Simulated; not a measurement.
# Cs2PtCl4, a composed functional: a self-consistent calculation at fixed positions

Program: an electronic-structure code (development build), plane waves with its own PAW datasets. The cell is a known structure type with other elements put in, then strained and with its atoms displaced. It was generated, and needn't be a real material.

## Input

Lengths are in Å, energies in eV and positions fractional. Keys for the starting density, mixing and convergence are left out.

```yaml
crystal:
  lattice:
    - [-0.066013, 5.240945, -0.022115]
    - [5.238788, -0.066013, -0.007166]
    - [2.597885, 2.622951, -8.410701]
  atoms:
    - { symbol: Cs, position: [0.366396, 0.363988, 0.276567] }
    - { symbol: Cs, position: [0.638212, 0.618332, 0.747788] }
    - { symbol: Pt, position: [0.995217, 0.982122, 0.00965] }
    - { symbol: Cl, position: [0.151969, 0.105222, 0.714932] }
    - { symbol: Cl, position: [0.87836, 0.813019, 0.286288] }
    - { symbol: Cl, position: [0.532952, 0.029733, 0.975877] }
    - { symbol: Cl, position: [0.96946, 0.462627, 0.019002] }
kpoints:
  mp_grid: { grid: [4, 4, 2], shift: [0.5, 0.5, 0.5] }
magnetization:
  spin_polarized: false
scf:
  occupations: { method: fermi_dirac, width: 0.0648 }
  lower_state_search: "off"
hamiltonian:
  pseudopotentials: { kind: paw }
  xc: { exchange: { rpbe: 0.32, b88: 0.68 }, correlation: lda }
basis:
  ecutwfc: 420
```

## Result

- Free energy: -28566.9959 eV per cell, -4080.9994 eV per atom (its zero depends on the PAW datasets)
- Energy extrapolated to zero smearing: -28566.9958 eV per cell
- Valence electrons: 64
- k-points at the start of the run: 16
- Spin: not polarised

Electrons near each atom are the smooth valence density's integral over a sphere (radii in Å: Cs 1.40, Pt 1.40, Cl 1.28). The spheres may overlap, only waves up to 11 Å⁻¹ are summed, and the values aren't ionic charges.

| Atom | Electrons |
|---|---|
| Cs 1 | 6.71 |
| Cs 2 | 6.72 |
| Pt 3 | 16.82 |
| Cl 4 | 6.24 |
| Cl 5 | 6.29 |
| Cl 6 | 6.26 |
| Cl 7 | 6.26 |

Long-wave Fourier components of the smooth valence density, as the integral over the cell of the density times exp(-iG·r), in electrons:

| h k l | d, Å | Re | Im |
|---|---|---|---|
| 0 0 1 | 8.396 | 25.3 | -0.66 |
| 1 0 1 | 5.014 | 13.3 | 0.32 |
| 0 1 1 | 5.004 | 14.1 | 1.89 |
| 0 1 0 | 4.996 | 13.2 | 0.59 |
| 1 0 0 | 4.990 | 14.3 | 2.06 |
| 0 0 2 | 4.198 | 4.38 | 0.17 |
| 1 0 2 | 3.841 | 11.3 | -2.15 |
| 0 1 2 | 3.830 | 12.0 | -2.35 |
| 0 1 -1 | 3.819 | 11.4 | -2.20 |
| 1 0 -1 | 3.809 | 11.9 | 5.43 |
| 1 -1 0 | 3.752 | 20.8 | -4.52 |
| 1 1 1 | 3.658 | 21.1 | 1.85 |
| 1 -1 1 | 3.430 | 1.10 | -0.75 |
| 1 -1 -1 | 3.420 | 1.25 | 0.57 |

This state isn't known to be the ground state.
